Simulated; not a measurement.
# F6BiRb3, r2SCAN: a self-consistent calculation at fixed positions

Program: an electronic-structure code (development build), plane waves with its own PAW datasets. The cell is a known structure type with other elements put in, then strained and with its atoms displaced. It was generated, and needn't be a real material.

## Input

Lengths are in Å, energies in eV and positions fractional. Keys for the starting density, mixing and convergence are left out.

```yaml
crystal:
  lattice:
    - [0.054922, 6.694496, -0.009277]
    - [6.683151, 0.054922, 0.018777]
    - [3.355707, 3.381295, -4.804858]
  atoms:
    - { symbol: F, position: [0.999553, 0.27823, 0.000117] }
    - { symbol: F, position: [0.301028, 0.027043, 0.951881] }
    - { symbol: F, position: [0.971455, 0.697507, 0.021205] }
    - { symbol: F, position: [0.743991, 0.00068, 0.986201] }
    - { symbol: Bi, position: [0.010888, 0.998733, 0.980937] }
    - { symbol: F, position: [0.190731, 0.217035, 0.565508] }
    - { symbol: F, position: [0.789739, 0.760673, 0.461663] }
    - { symbol: Rb, position: [0.498136, 0.487525, 0.004957] }
    - { symbol: Rb, position: [0.777203, 0.269876, 0.501402] }
    - { symbol: Rb, position: [0.250709, 0.712311, 0.503705] }
kpoints:
  mp_grid: { grid: [4, 3, 4], shift: [0.0, 0.0, 0.5] }
magnetization:
  spin_polarized: false
scf:
  occupations: { method: gaussian, width: 0.0318 }
  lower_state_search: "off"
hamiltonian:
  pseudopotentials: { kind: paw }
  xc: r2scan
basis:
  ecutwfc: 500
```

## Result

- Free energy: -27106.3162 eV per cell, -2710.6316 eV per atom (its zero depends on the PAW datasets)
- Energy extrapolated to zero smearing: -27106.3162 eV per cell
- Valence electrons: 84
- k-points at the start of the run: 24
- Spin: not polarised

Electrons near each atom are the smooth valence density's integral over a sphere (radii in Å: F 0.96, Bi 1.40, Rb 1.40). The spheres may overlap, only waves up to 11 Å⁻¹ are summed, and the values aren't ionic charges.

| Atom | Electrons |
|---|---|
| F 1 | 6.83 |
| F 2 | 6.87 |
| F 3 | 6.85 |
| F 4 | 6.95 |
| Bi 5 | 14.33 |
| F 6 | 6.79 |
| F 7 | 6.72 |
| Rb 8 | 7.46 |
| Rb 9 | 7.48 |
| Rb 10 | 7.45 |

Long-wave Fourier components of the smooth valence density, as its integral over the cell times exp(-iG·r), in electrons:

| h k l | d, Å | Re | Im |
|---|---|---|---|
| 0 1 0 | 5.503 | 14.3 | -1.80 |
| 1 0 1 | 5.502 | 16.6 | 0.93 |
| 1 0 0 | 5.487 | 21.1 | 0.90 |
| 0 1 1 | 5.474 | 20.5 | 2.57 |
| 0 0 1 | 4.809 | 18.0 | 3.97 |
| 1 1 1 | 4.769 | 12.5 | 1.86 |
| 1 -1 0 | 4.691 | 14.2 | 0.39 |
| 1 1 0 | 3.390 | 5.34 | -1.75 |
| 1 1 2 | 3.383 | 8.14 | 1.30 |
| 1 -1 1 | 3.368 | 8.67 | -0.45 |
| 1 -1 -1 | 3.348 | 8.85 | -3.36 |
| 2 0 1 | 3.347 | 34.3 | 0.73 |
| 0 2 1 | 3.341 | 35.1 | 2.62 |
| 0 1 -1 | 2.897 | 7.16 | -5.38 |

This state isn't known to be the ground state.
